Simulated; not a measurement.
# Ge2, r2SCAN: a self-consistent calculation at fixed positions

Program: an electronic-structure code (development build), plane waves with its own PAW datasets. The cell matches entry 9011050 of the Crystallography Open Database, at 1.042 times its volume per atom.

## Input

Lengths are in Å, energies in eV and positions fractional. Keys for the starting density, mixing and convergence are left out.

```yaml
crystal:
  lattice:
    - [0.0, 2.86748129, 2.86748129]
    - [2.86748129, 0.0, 2.86748129]
    - [2.86748129, 2.86748129, 0.0]
  atoms:
    - { symbol: Ge, position: [0.0, 0.0, 0.0] }
    - { symbol: Ge, position: [0.25, 0.25, 0.25] }
kpoints:
  mp_grid: { grid: [5, 5, 5], shift: [0.0, 0.0, 0.0] }
magnetization:
  spin_polarized: false
scf:
  occupations: { method: fermi_dirac }
  lower_state_search: "off"
hamiltonian:
  pseudopotentials: { kind: paw }
  xc: r2scan
basis:
  ecutwfc: 500
```

## Result

- Free energy: -8605.7139 eV per cell, -4302.8569 eV per atom (its zero depends on the PAW datasets)
- Energy extrapolated to zero smearing: -8605.7108 eV per cell
- Valence electrons: 28
- k-points at the start of the run: 10
- Spin: not polarised

Electrons near each atom are the smooth valence density's integral over a sphere (radii in Å: Ge 1.40). The spheres may overlap, only waves up to 11 Å⁻¹ are summed, and the values aren't ionic charges.

| Atom | Electrons |
|---|---|
| Ge 1 | 13.03 |
| Ge 2 | 13.03 |

Long-wave Fourier components of the smooth valence density, as its integral over the cell times exp(-iG·r), in electrons:

| h k l | d, Å | Re | Im |
|---|---|---|---|
| 0 1 0 | 3.311 | 10.2 | -10.2 |
| 1 0 0 | 3.311 | 10.2 | -10.2 |
| 0 0 1 | 3.311 | 10.2 | -10.2 |
| 1 1 1 | 3.311 | 10.2 | 10.2 |
| 0 1 -1 | 2.028 | 14.7 | 0.00 |
| 1 0 -1 | 2.028 | 14.7 | 0.00 |
| 1 1 2 | 2.028 | 14.7 | 0.00 |
| 1 2 1 | 2.028 | 14.7 | 0.00 |
| 1 -1 0 | 2.028 | 14.7 | 0.00 |
| 2 1 1 | 2.028 | 14.7 | 0.00 |
| 0 2 1 | 1.729 | 6.37 | 6.37 |
| 1 1 -1 | 1.729 | 6.37 | -6.37 |
| 1 2 0 | 1.729 | 6.37 | 6.37 |
| 1 2 2 | 1.729 | 6.37 | -6.37 |

This state isn't known to be the ground state.
